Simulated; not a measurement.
# CNH4, PBE: a self-consistent calculation at fixed positions

Program: an electronic-structure code (development build), plane waves with its own PAW datasets. The system is an isolated atom, molecule or cluster in a periodic box.

## Input

Lengths are in Å, energies in eV and positions fractional. Keys for the starting density, mixing and convergence are left out.

```yaml
crystal:
  lattice:
    - [11.498609, 0.0, 0.0]
    - [0.0, 11.181215, 0.0]
    - [0.0, 0.0, 9.396437]
  atoms:
    - { symbol: C, position: [0.548154406, 0.481467135, 0.557306809], spin: 1.0 }
    - { symbol: "N", position: [0.450077099, 0.563458814, 0.540752262] }
    - { symbol: H, position: [0.620823447, 0.514384055, 0.489112973] }
    - { symbol: H, position: [0.523769196, 0.395693281, 0.521067167] }
    - { symbol: H, position: [0.379176553, 0.515322545, 0.530520999] }
    - { symbol: H, position: [0.459426875, 0.604306719, 0.442693191] }
kpoints:
  mp_grid: { grid: [1, 1, 1], shift: [0.0, 0.0, 0.0] }
magnetization:
  spin_polarized: true
scf:
  occupations: { method: gaussian, width: 0.0266 }
hamiltonian:
  pseudopotentials: { kind: paw }
  xc: pbe
basis:
  ecutwfc: 420
```

## Result

- Free energy: -697.0958 eV per cell, -116.1826 eV per atom (its zero depends on the PAW datasets)
- Energy extrapolated to zero smearing: -697.0958 eV per cell
- Valence electrons: 13
- k-points at the start of the run: 1
- Spin: collinear
- Total spin moment of the cell: about 1.0 μB

Electrons near each atom are the smooth valence density's integral over a sphere (radii in Å: C 1.06, N 1.02, H 0.66). The spheres may overlap, only waves up to 11 Å⁻¹ are summed, and the values aren't ionic charges. The spin moments are the program's own, from other spheres that don't overlap.

| Atom | Electrons | Spin moment, μB |
|---|---|---|
| C 1 | 4.33 | 0.14 |
| N 2 | 5.45 | 0.04 |
| H 3 | 0.85 | 0.00 |
| H 4 | 0.92 | 0.01 |
| H 5 | 1.04 | 0.00 |
| H 6 | 0.93 | 0.01 |

Long-wave Fourier components of the smooth valence density, as its integral over the cell times exp(-iG·r), in electrons:

| h k l | d, Å | Re | Im |
|---|---|---|---|
| 1 0 0 | 11.499 | -11.6 | -0.38 |
| 0 1 0 | 11.181 | -11.7 | 1.65 |
| 0 0 1 | 9.396 | -11.8 | 2.67 |
| 1 1 0 | 8.016 | 11.4 | -1.23 |
| 1 -1 0 | 8.016 | 9.48 | 1.71 |
| 1 0 1 | 7.276 | 10.6 | -2.03 |
| 1 0 -1 | 7.276 | 10.5 | 2.81 |
| 0 1 1 | 7.194 | 10.5 | -3.98 |
| 0 1 -1 | 7.194 | 10.8 | 0.94 |
| 1 1 1 | 6.098 | -10.3 | 3.52 |
| 1 1 -1 | 6.098 | -10.5 | -1.34 |
| 1 -1 1 | 6.098 | -8.77 | 0.41 |
| 1 -1 -1 | 6.098 | -8.48 | -3.65 |
| 2 0 0 | 5.749 | 8.21 | 0.76 |

This state isn't known to be the ground state.
